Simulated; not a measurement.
# Cd9Y3, revPBE: a self-consistent calculation at fixed positions

Program: an electronic-structure code (development build), plane waves with its own PAW datasets. The cell is a slab in vacuum. It was generated, and needn't be a real material.

## Input

Lengths are in Å, energies in eV and positions fractional. Keys for the starting density, mixing and convergence are left out.

```yaml
crystal:
  lattice:
    - [5.2106, 0.0, 0.0]
    - [-2.624518, 4.562705, 0.0]
    - [0.0, 0.0, 23.01431]
  atoms:
    - { symbol: Cd, position: [0.433598, 0.549365, 0.165686] }
    - { symbol: Cd, position: [0.105454, 0.905621, 0.35084] }
    - { symbol: Cd, position: [0.765465, 0.250652, 0.537229] }
    - { symbol: Cd, position: [0.11527, 0.879015, 0.069853] }
    - { symbol: Cd, position: [0.784349, 0.228223, 0.256653] }
    - { symbol: Cd, position: [0.44117, 0.584598, 0.44659] }
    - { symbol: "Y", position: [0.796025, 0.232678, 0.11839] }
    - { symbol: "Y", position: [0.448906, 0.578726, 0.305127] }
    - { symbol: "Y", position: [0.082674, 0.907659, 0.490713] }
    - { symbol: Cd, position: [0.443122, 0.529431, 0.023289] }
    - { symbol: Cd, position: [0.110805, 0.899008, 0.210091] }
    - { symbol: Cd, position: [0.770173, 0.2498, 0.399656] }
kpoints:
  mp_grid: { grid: [4, 4, 1], shift: [0.5, 0.0, 0.0] }
magnetization:
  spin_polarized: false
scf:
  occupations: { method: gaussian, width: 0.0245 }
  lower_state_search: "off"
hamiltonian:
  pseudopotentials: { kind: paw }
  xc: revpbe
basis:
  ecutwfc: 420
```

## Result

- Free energy: -85903.8961 eV per cell, -7158.6580 eV per atom (its zero depends on the PAW datasets)
- Energy extrapolated to zero smearing: -85903.8944 eV per cell
- Valence electrons: 213
- k-points at the start of the run: 8
- Spin: not polarised

Electrons near each atom are the smooth valence density's integral over a sphere (radii in Å: Cd 1.40, Y 1.40). The spheres may overlap, only waves up to 11 Å⁻¹ are summed, and the values aren't ionic charges.

| Atom | Electrons |
|---|---|
| Cd 1 | 18.74 |
| Cd 2 | 18.73 |
| Cd 3 | 18.68 |
| Cd 4 | 18.70 |
| Cd 5 | 18.73 |
| Cd 6 | 18.73 |
| Y 7 | 8.77 |
| Y 8 | 8.78 |
| Y 9 | 8.77 |
| Cd 10 | 18.58 |
| Cd 11 | 18.64 |
| Cd 12 | 18.64 |

Long-wave Fourier components of the smooth valence density, as the integral over the cell of the density times exp(-iG·r), in electrons:

| h k l | d, Å | Re | Im |
|---|---|---|---|
| 0 0 1 | 23.014 | -20.6 | -115 |
| 0 0 2 | 11.507 | 20.9 | -7.30 |
| 0 0 3 | 7.671 | -15.2 | -26.1 |
| 0 0 4 | 5.754 | 16.2 | -4.64 |
| 0 0 5 | 4.603 | 14.1 | -12.8 |
| 0 1 0 | 4.563 | -4.65 | -2.34 |
| 1 -1 0 | 4.533 | 0.47 | -4.63 |
| 1 0 0 | 4.517 | 0.83 | -0.06 |
| 0 1 1 | 4.476 | -2.22 | 18.8 |
| 0 1 -1 | 4.476 | -13.4 | 29.6 |
| 1 -1 1 | 4.448 | 22.3 | -8.12 |
| 1 -1 -1 | 4.448 | 36.3 | -0.89 |
| 1 0 1 | 4.432 | -14.7 | -37.3 |
| 1 0 -1 | 4.432 | -0.11 | -22.8 |

This state isn't known to be the ground state.
